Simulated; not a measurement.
# ZnBiO4ClGd, a composed functional: a self-consistent calculation at fixed positions

Program: an electronic-structure code (development build), plane waves with its own PAW datasets. The cell is a crystal's, with a point defect. It was generated, and needn't be a real material.

## Input

Lengths are in Å, energies in eV and positions fractional. Keys for the starting density, mixing and convergence are left out.

```yaml
crystal:
  lattice:
    - [3.694689, -0.030897, -0.054285]
    - [-0.030897, 3.57151, -0.022626]
    - [-0.124962, -0.052085, 8.33504]
  atoms:
    - { symbol: Zn, position: [0.509387, 0.506387, 0.718998] }
    - { symbol: Bi, position: [0.49792, 0.498016, 0.286603] }
    - { symbol: O, position: [0.509786, 0.000613, 0.842084] }
    - { symbol: O, position: [0.988352, 0.479537, 0.840874] }
    - { symbol: O, position: [0.505171, 0.992077, 0.161178] }
    - { symbol: O, position: [0.015357, 0.488139, 0.157094] }
    - { symbol: Cl, position: [0.980474, 0.998631, 0.502048] }
    - { symbol: Gd, position: [0.014065, 0.985881, 0.99689] }
kpoints:
  mp_grid: { grid: [5, 5, 2], shift: [0.0, 0.0, 0.5] }
magnetization:
  spin_polarized: false
scf:
  occupations: { method: fermi_dirac }
  lower_state_search: "off"
hamiltonian:
  pseudopotentials: { kind: paw }
  xc: { exchange: { rpbe: 0.3, rpw86: 0.7 }, correlation: pbesol }
basis:
  ecutwfc: 420
```

## Result

- Free energy: -28599.7091 eV per cell, -3574.9636 eV per atom (its zero depends on the PAW datasets)
- Energy extrapolated to zero smearing: -28599.4528 eV per cell
- Valence electrons: 76
- k-points at the start of the run: 25
- Spin: not polarised

Electrons near each atom are the smooth valence density's integral over a sphere (radii in Å: Zn 1.40, Bi 1.40, O 0.95, Cl 1.28, Gd 1.40). The spheres may overlap, only waves up to 11 Å⁻¹ are summed, and the values aren't ionic charges.

| Atom | Electrons |
|---|---|
| Zn 1 | 11.27 |
| Bi 2 | 13.09 |
| O 3 | 5.68 |
| O 4 | 5.68 |
| O 5 | 5.86 |
| O 6 | 5.84 |
| Cl 7 | 6.23 |
| Gd 8 | 16.21 |

Long-wave Fourier components of the smooth valence density, as its integral over the cell times exp(-iG·r), in electrons:

| h k l | d, Å | Re | Im |
|---|---|---|---|
| 0 0 1 | 8.332 | 17.4 | -1.62 |
| 0 0 2 | 4.166 | -8.72 | 1.46 |
| 1 0 0 | 3.693 | -1.91 | 0.26 |
| 0 1 0 | 3.571 | -1.84 | 0.58 |
| 1 0 -1 | 3.414 | 12.7 | -1.72 |
| 1 0 1 | 3.340 | 9.78 | -1.23 |
| 0 1 -1 | 3.298 | 11.0 | 0.55 |
| 0 1 1 | 3.267 | 10.9 | 0.46 |
| 1 0 -2 | 2.805 | 27.7 | -0.84 |
| 0 0 3 | 2.777 | -1.29 | -0.52 |
| 0 1 -2 | 2.729 | 25.6 | 0.77 |
| 1 0 2 | 2.723 | 25.9 | -1.05 |
| 0 1 2 | 2.694 | 26.4 | 1.10 |
| 1 -1 0 | 2.590 | 9.84 | 0.05 |

This state isn't known to be the ground state.
